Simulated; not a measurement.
# Ta4O10, PBE: a self-consistent calculation at fixed positions

Program: an electronic-structure code (development build), plane waves with its own PAW datasets. The cell is strained, with displaced atoms. It was generated, and needn't be a real material.

## Input

Lengths are in Å, energies in eV and positions fractional. Keys for the starting density, mixing and convergence are left out.

```yaml
crystal:
  lattice:
    - [6.22783029, 2.36259127, -0.08240673]
    - [6.20100504, -2.29192995, 0.01295958]
    - [1.35307688, 0.11278615, -5.39699227]
  atoms:
    - { symbol: Ta, position: [0.39173087, 0.87738723, 0.73044133] }
    - { symbol: Ta, position: [0.11546482, 0.59575142, 0.76879845] }
    - { symbol: Ta, position: [0.62730919, 0.09397045, 0.26199065] }
    - { symbol: Ta, position: [0.87535255, 0.39570819, 0.25321604] }
    - { symbol: O, position: [0.09407797, 0.91364678, 0.7364861] }
    - { symbol: O, position: [0.92739103, 0.07975936, 0.25439458] }
    - { symbol: O, position: [0.46910613, 0.30425827, 0.00217421] }
    - { symbol: O, position: [0.68652473, 0.55639023, 0.48925158] }
    - { symbol: O, position: [0.53593799, 0.68184973, 0.98441217] }
    - { symbol: O, position: [0.34005823, 0.43313978, 0.53224498] }
    - { symbol: O, position: [0.71697527, 0.8917662, 0.63628642] }
    - { symbol: O, position: [0.11579505, 0.27855473, 0.86427505] }
    - { symbol: O, position: [0.28370038, 0.12141417, 0.36477726] }
    - { symbol: O, position: [0.89210003, 0.72084295, 0.15317161] }
kpoints:
  mp_grid: { grid: [4, 4, 4], shift: [0.0, 0.0, 0.5] }
magnetization:
  spin_polarized: false
scf:
  occupations: { method: cold, width: 0.0282 }
  lower_state_search: "off"
hamiltonian:
  pseudopotentials: { kind: paw }
  xc: pbe
basis:
  ecutwfc: 420
```

## Result

- Free energy: -45408.6163 eV per cell, -3243.4726 eV per atom (its zero depends on the PAW datasets)
- Energy extrapolated to zero smearing: -45408.6163 eV per cell
- Valence electrons: 112
- k-points at the start of the run: 32
- Spin: not polarised

Electrons near each atom are the smooth valence density's integral over a sphere (radii in Å: Ta 1.40, O 0.95). The spheres may overlap, only waves up to 11 Å⁻¹ are summed, and the values aren't ionic charges.

| Atom | Electrons |
|---|---|
| Ta 1 | 13.14 |
| Ta 2 | 13.07 |
| Ta 3 | 12.89 |
| Ta 4 | 13.36 |
| O 5 | 5.89 |
| O 6 | 5.87 |
| O 7 | 5.97 |
| O 8 | 6.40 |
| O 9 | 6.04 |
| O 10 | 6.22 |
| O 11 | 5.82 |
| O 12 | 5.85 |
| O 13 | 5.82 |
| O 14 | 5.94 |

Long-wave Fourier components of the smooth valence density, as its integral over the cell times exp(-iG·r), in electrons:

| h k l | d, Å | Re | Im |
|---|---|---|---|
| 1 1 0 | 6.019 | -10.6 | -0.21 |
| 0 0 1 | 5.386 | -1.91 | 0.80 |
| 1 1 1 | 4.625 | 0.69 | 1.59 |
| 1 0 0 | 4.341 | -0.24 | 0.84 |
| 0 1 0 | 4.337 | 1.07 | 0.16 |
| 1 0 1 | 3.611 | 26.5 | -2.92 |
| 1 1 -1 | 3.595 | 0.97 | 1.07 |
| 0 1 1 | 3.468 | -23.0 | -1.71 |
| 0 1 -1 | 3.295 | 16.6 | 1.51 |
| 1 0 -1 | 3.188 | -20.3 | 0.81 |
| 2 1 0 | 3.040 | 2.46 | -0.54 |
| 1 2 0 | 3.037 | 5.72 | 1.47 |
| 2 2 0 | 3.010 | -28.3 | -2.84 |
| 2 2 1 | 2.959 | 0.17 | -2.08 |

This state isn't known to be the ground state.
